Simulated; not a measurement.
# SeO2Nd2, a composed functional: a self-consistent calculation at fixed positions

Program: an electronic-structure code (development build), plane waves with its own PAW datasets. The cell is a known structure type with other elements put in, at an estimated volume. It was generated, and needn't be a real material.

## Input

Lengths are in Å, energies in eV and positions fractional. Keys for the starting density, mixing and convergence are left out.

```yaml
crystal:
  lattice:
    - [0.0, 3.960568, 0.0]
    - [3.960568, 0.0, 0.0]
    - [1.980284, 1.980284, -6.27424]
  atoms:
    - { symbol: Se, position: [0.0, 0.0, 0.0], spin: 0.0 }
    - { symbol: O, position: [0.25, 0.75, 0.5], spin: 0.0 }
    - { symbol: O, position: [0.75, 0.25, 0.5], spin: 0.0 }
    - { symbol: Nd, position: [0.34045, 0.34045, 0.3191], spin: 3.0 }
    - { symbol: Nd, position: [0.65955, 0.65955, 0.6809], spin: -3.0 }
kpoints:
  mp_grid: { grid: [5, 5, 3], shift: [0, 0, 0] }
magnetization:
  spin_polarized: true
scf:
  occupations: { method: fermi_dirac }
hamiltonian:
  pseudopotentials: { kind: paw }
  xc:
    exchange: pbe
    correlation: pbe
    exx: { coeff: 0.292, omega: 0.31 }
basis:
  ecutwfc: 420
```

## Result

- Free energy: -21284.8279 eV per cell, -4256.9656 eV per atom (its zero depends on the PAW datasets)
- Energy extrapolated to zero smearing: -21284.8279 eV per cell
- Valence electrons: 56
- k-points at the start of the run: 24
- Spin: collinear
- Total spin moment of the cell: about 0.0 μB

Electrons near each atom are the smooth valence density's integral over a sphere (radii in Å: Se 1.40, O 0.95, Nd 1.40). The spheres may overlap, only waves up to 11 Å⁻¹ are summed, and the values aren't ionic charges. The spin moments are the program's own, from other spheres that don't overlap.

| Atom | Electrons | Spin moment, μB |
|---|---|---|
| Se 1 | 15.01 | 0.00 |
| O 2 | 5.82 | 0.00 |
| O 3 | 5.82 | 0.00 |
| Nd 4 | 11.53 | 2.88 |
| Nd 5 | 11.53 | -2.88 |

Long-wave Fourier components of the smooth valence density, as its integral over the cell times exp(-iG·r), in electrons:

| h k l | d, Å | Re | Im |
|---|---|---|---|
| 0 0 1 | 6.274 | -6.36 | 0.00 |
| 0 1 0 | 3.777 | 3.63 | 0.00 |
| 0 1 1 | 3.777 | 3.63 | 0.00 |
| 1 0 0 | 3.777 | 3.63 | 0.00 |
| 1 0 1 | 3.777 | 3.63 | 0.00 |
| 0 0 2 | 3.137 | 11.8 | 0.00 |
| 0 1 2 | 2.876 | 22.9 | 0.00 |
| 0 1 -1 | 2.876 | 22.9 | 0.00 |
| 1 0 2 | 2.876 | 22.9 | 0.00 |
| 1 0 -1 | 2.876 | 22.9 | 0.00 |
| 1 1 1 | 2.800 | 13.5 | 0.00 |
| 1 -1 0 | 2.800 | 13.5 | 0.00 |
| 1 1 0 | 2.557 | 13.4 | 0.00 |
| 1 1 2 | 2.557 | 13.4 | 0.00 |

This state isn't known to be the ground state. An open f shell has many self-consistent states, and a run often ends in a higher one.
